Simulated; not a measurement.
# Zr4O12Ba4, PBEsol +U: a self-consistent calculation at fixed positions

Program: an electronic-structure code (development build), plane waves with its own PAW datasets. The cell is a crystal's, with a point defect. It was generated, and needn't be a real material.

## Input

Lengths are in Å, energies in eV and positions fractional. Keys for the starting density, mixing and convergence are left out.

```yaml
crystal:
  lattice:
    - [4.19987999, 4.19987999, 0.0]
    - [-4.19987999, 4.19987999, 0.0]
    - [0.0, 0.0, 8.39975997]
  atoms:
    - { symbol: Zr, position: [0.0, 0.0, 0.0] }
    - { symbol: Zr, position: [0.0, 0.0, 0.5] }
    - { symbol: Zr, position: [0.5, 0.5, 0.016530572] }
    - { symbol: Zr, position: [0.5, 0.5, 0.483469428] }
    - { symbol: O, position: [0.25, 0.75, 0.0] }
    - { symbol: O, position: [0.25, 0.75, 0.5] }
    - { symbol: O, position: [0.75, 0.25, 0.0] }
    - { symbol: O, position: [0.75, 0.25, 0.5] }
    - { symbol: O, position: [0.25, 0.25, 0.0] }
    - { symbol: O, position: [0.25, 0.25, 0.5] }
    - { symbol: O, position: [0.75, 0.75, 0.0] }
    - { symbol: O, position: [0.75, 0.75, 0.5] }
    - { symbol: O, position: [0.0, 0.0, 0.25] }
    - { symbol: O, position: [0.0, 0.0, 0.75] }
    - { symbol: O, position: [0.5, 0.5, 0.25] }
    - { symbol: O, position: [0.5, 0.5, 0.75], spin: 1.0 }
    - { symbol: Ba, position: [0.5, 0.0, 0.25] }
    - { symbol: Ba, position: [0.5, 0.0, 0.75] }
    - { symbol: Ba, position: [0.0, 0.5, 0.25] }
    - { symbol: Ba, position: [0.0, 0.5, 0.75] }
kpoints:
  mp_grid: { grid: [3, 3, 2], shift: [0.5, 0.5, 0.5] }
magnetization:
  spin_polarized: true
scf:
  occupations: { method: fermi_dirac }
hamiltonian:
  pseudopotentials: { kind: paw }
  xc: pbesol
  hubbard:
    projectors: all-electron-ortho-atomic
    sites: [{ species: O, l: p, u_eff: 8.55 }]
basis:
  ecutwfc: 420
total_charge: 1
```

## Result

- Free energy: -46705.1672 eV per cell, -2335.2584 eV per atom (its zero depends on the PAW datasets)
- Energy extrapolated to zero smearing: -46705.1672 eV per cell
- Valence electrons: 159
- k-points at the start of the run: 9 (the crystal's symmetry wasn't imposed)
- Spin: collinear
- Total spin moment of the cell: about 1.0 μB

Electrons near each atom are the smooth valence density's integral over a sphere (radii in Å: Zr 1.40, O 0.95, Ba 1.40). The spheres may overlap, only waves up to 11 Å⁻¹ are summed, and the values aren't ionic charges. The spin moments are the program's own, from other spheres that don't overlap.

| Atom | Electrons | Spin moment, μB |
|---|---|---|
| Zr 1 | 10.19 | 0.00 |
| Zr 2 | 10.19 | 0.00 |
| Zr 3 | 10.28 | 0.00 |
| Zr 4 | 10.28 | 0.00 |
| O 5 | 5.80 | 0.01 |
| O 6 | 5.80 | 0.01 |
| O 7 | 5.80 | 0.01 |
| O 8 | 5.80 | 0.01 |
| O 9 | 5.81 | 0.00 |
| O 10 | 5.81 | 0.00 |
| O 11 | 5.81 | 0.00 |
| O 12 | 5.81 | 0.00 |
| O 13 | 5.81 | 0.00 |
| O 14 | 5.81 | 0.00 |
| O 15 | 5.91 | 0.00 |
| O 16 | 5.51 | 0.84 |
| Ba 17 | 7.32 | 0.00 |
| Ba 18 | 7.31 | 0.01 |
| Ba 19 | 7.32 | 0.00 |
| Ba 20 | 7.31 | 0.01 |

Long-wave Fourier components of the smooth valence density, as its integral over the cell times exp(-iG·r), in electrons:

| h k l | d, Å | Re | Im |
|---|---|---|---|
| 0 0 1 | 8.400 | 0.00 | -2.33 |
| 0 1 0 | 5.939 | 0.34 | 0.00 |
| 1 0 0 | 5.939 | 0.34 | 0.00 |
| 0 1 1 | 4.850 | 0.00 | 1.99 |
| 0 1 -1 | 4.850 | 0.00 | -1.99 |
| 1 0 1 | 4.850 | 0.00 | 1.99 |
| 1 0 -1 | 4.850 | 0.00 | -1.99 |
| 1 1 0 | 4.200 | 30.2 | 0.00 |
| 1 -1 0 | 4.200 | 30.4 | 0.00 |
| 0 0 2 | 4.200 | 30.8 | 0.00 |
| 1 1 1 | 3.756 | 0.00 | -1.77 |
| 1 1 -1 | 3.756 | 0.00 | 1.77 |
| 1 -1 1 | 3.756 | 0.00 | -1.63 |
| 1 -1 -1 | 3.756 | 0.00 | 1.63 |

This state isn't known to be the ground state.
